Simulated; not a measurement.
# Fe2O2Br2, PBE: a self-consistent calculation at fixed positions

Program: an electronic-structure code (development build), plane waves with its own PAW datasets. The cell is a known structure type with other elements put in, at an estimated volume. It was generated, and needn't be a real material.

## Input

Lengths are in Å, energies in eV and positions fractional. Keys for the starting density, mixing and convergence are left out.

```yaml
crystal:
  lattice:
    - [3.460895, 0.0, 0.0]
    - [0.0, 3.460895, 0.0]
    - [0.0, 0.0, 7.160168]
  atoms:
    - { symbol: Fe, position: [0.0, 0.5, 0.153] }
    - { symbol: Fe, position: [0.5, 0.0, 0.847] }
    - { symbol: O, position: [0.0, 0.0, 0.0] }
    - { symbol: O, position: [0.5, 0.5, 0.0] }
    - { symbol: Br, position: [0.0, 0.5, 0.65] }
    - { symbol: Br, position: [0.5, 0.0, 0.35] }
kpoints:
  mp_grid: { grid: [5, 5, 3], shift: [0.5, 0.5, 0.5] }
magnetization:
  spin_polarized: false
scf:
  occupations: { method: gaussian, width: 0.0267 }
  lower_state_search: "off"
hamiltonian:
  pseudopotentials: { kind: paw }
  xc: pbe
basis:
  ecutwfc: 420
```

## Result

- Free energy: -15657.8521 eV per cell, -2609.6420 eV per atom (its zero depends on the PAW datasets)
- Energy extrapolated to zero smearing: -15657.8486 eV per cell
- Valence electrons: 58
- k-points at the start of the run: 12
- Spin: not polarised

Electrons near each atom are the smooth valence density's integral over a sphere (radii in Å: Fe 1.40, O 0.95, Br 1.40). The spheres may overlap, only waves up to 11 Å⁻¹ are summed, and the values aren't ionic charges.

| Atom | Electrons |
|---|---|
| Fe 1 | 15.61 |
| Fe 2 | 15.61 |
| O 3 | 5.56 |
| O 4 | 5.56 |
| Br 5 | 6.04 |
| Br 6 | 6.04 |

Long-wave Fourier components of the smooth valence density, as its integral over the cell times exp(-iG·r), in electrons:

| h k l | d, Å | Re | Im |
|---|---|---|---|
| 0 0 1 | 7.160 | 21.4 | 0.00 |
| 0 0 2 | 3.580 | -1.09 | 0.00 |
| 0 1 1 | 3.116 | 0.00 | 14.0 |
| 0 1 -1 | 3.116 | 0.00 | -14.0 |
| 1 0 1 | 3.116 | 0.00 | -14.0 |
| 1 0 -1 | 3.116 | 0.00 | 14.0 |
| 0 1 2 | 2.488 | 0.00 | 22.4 |
| 0 1 -2 | 2.488 | 0.00 | -22.4 |
| 1 0 2 | 2.488 | 0.00 | -22.4 |
| 1 0 -2 | 2.488 | 0.00 | 22.4 |
| 1 1 0 | 2.447 | -16.0 | 0.00 |
| 1 -1 0 | 2.447 | -16.0 | 0.00 |
| 0 0 3 | 2.387 | -8.54 | 0.00 |
| 1 1 1 | 2.316 | -2.17 | 0.00 |

This state isn't known to be the ground state.
